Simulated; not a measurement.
# Pd2Cl4, PBE: a self-consistent calculation at fixed positions

Program: an electronic-structure code (development build), plane waves with its own PAW datasets. The cell matches entry 1010447 of the Crystallography Open Database, at 0.973 times its volume per atom.

## Input

Lengths are in Å, energies in eV and positions fractional. Keys for the starting density, mixing and convergence are left out.

```yaml
crystal:
  lattice:
    - [3.775633, 0.0, 0.0]
    - [0.0, 3.309872, 0.0]
    - [0.0, 0.0, 10.900777]
  atoms:
    - { symbol: Pd, position: [0.0, 0.5, 0.0], spin: 1, spin_axis: [0.2956, 0.8131, -0.50149] }
    - { symbol: Pd, position: [0.5, 0.0, 0.5], spin: 1, spin_axis: [-0.17538, -0.73595, 0.65392] }
    - { symbol: Cl, position: [0.173, 0.0, 0.132] }
    - { symbol: Cl, position: [0.327, 0.5, 0.632] }
    - { symbol: Cl, position: [0.673, 0.5, 0.368] }
    - { symbol: Cl, position: [0.827, 0.0, 0.868] }
kpoints:
  mp_grid: { grid: [5, 5, 2], shift: [0.0, 0.5, 0.5] }
magnetization:
  noncollinear: true
  spin_orbit: false
scf:
  occupations: { method: fermi_dirac }
hamiltonian:
  pseudopotentials: { kind: paw }
  xc: pbe
basis:
  ecutwfc: 420
```

## Result

- Free energy: -18266.2864 eV per cell, -3044.3811 eV per atom (its zero depends on the PAW datasets)
- Energy extrapolated to zero smearing: -18266.2840 eV per cell
- Valence electrons: 64
- k-points at the start of the run: 9
- Spin: spinor wavefunctions, with every site's spin moment under 0.01 μB

Electrons near each atom are the smooth valence density's integral over a sphere (radii in Å: Pd 1.40, Cl 1.28). The spheres may overlap, only waves up to 11 Å⁻¹ are summed, and the values aren't ionic charges.

| Atom | Electrons |
|---|---|
| Pd 1 | 17.47 |
| Pd 2 | 17.47 |
| Cl 3 | 6.28 |
| Cl 4 | 6.28 |
| Cl 5 | 6.28 |
| Cl 6 | 6.28 |

Long-wave Fourier components of the smooth valence density, as its integral over the cell times exp(-iG·r), in electrons:

| h k l | d, Å | Re | Im |
|---|---|---|---|
| 0 0 2 | 5.450 | 29.1 | 0.00 |
| 1 0 1 | 3.568 | 31.2 | 0.00 |
| 1 0 -1 | 3.568 | 31.2 | 0.00 |
| 0 1 1 | 3.167 | -14.0 | 0.00 |
| 0 1 -1 | 3.167 | -14.0 | 0.00 |
| 1 0 2 | 3.104 | -12.5 | 0.00 |
| 1 0 -2 | 3.104 | 12.5 | 0.00 |
| 0 0 4 | 2.725 | 9.67 | 0.00 |
| 1 0 3 | 2.618 | 16.4 | 0.00 |
| 1 0 -3 | 2.618 | 16.4 | 0.00 |
| 1 1 0 | 2.489 | -14.9 | 0.00 |
| 1 -1 0 | 2.489 | -14.9 | 0.00 |
| 0 1 3 | 2.447 | -27.1 | 0.00 |
| 0 1 -3 | 2.447 | -27.1 | 0.00 |

This state isn't known to be the ground state.
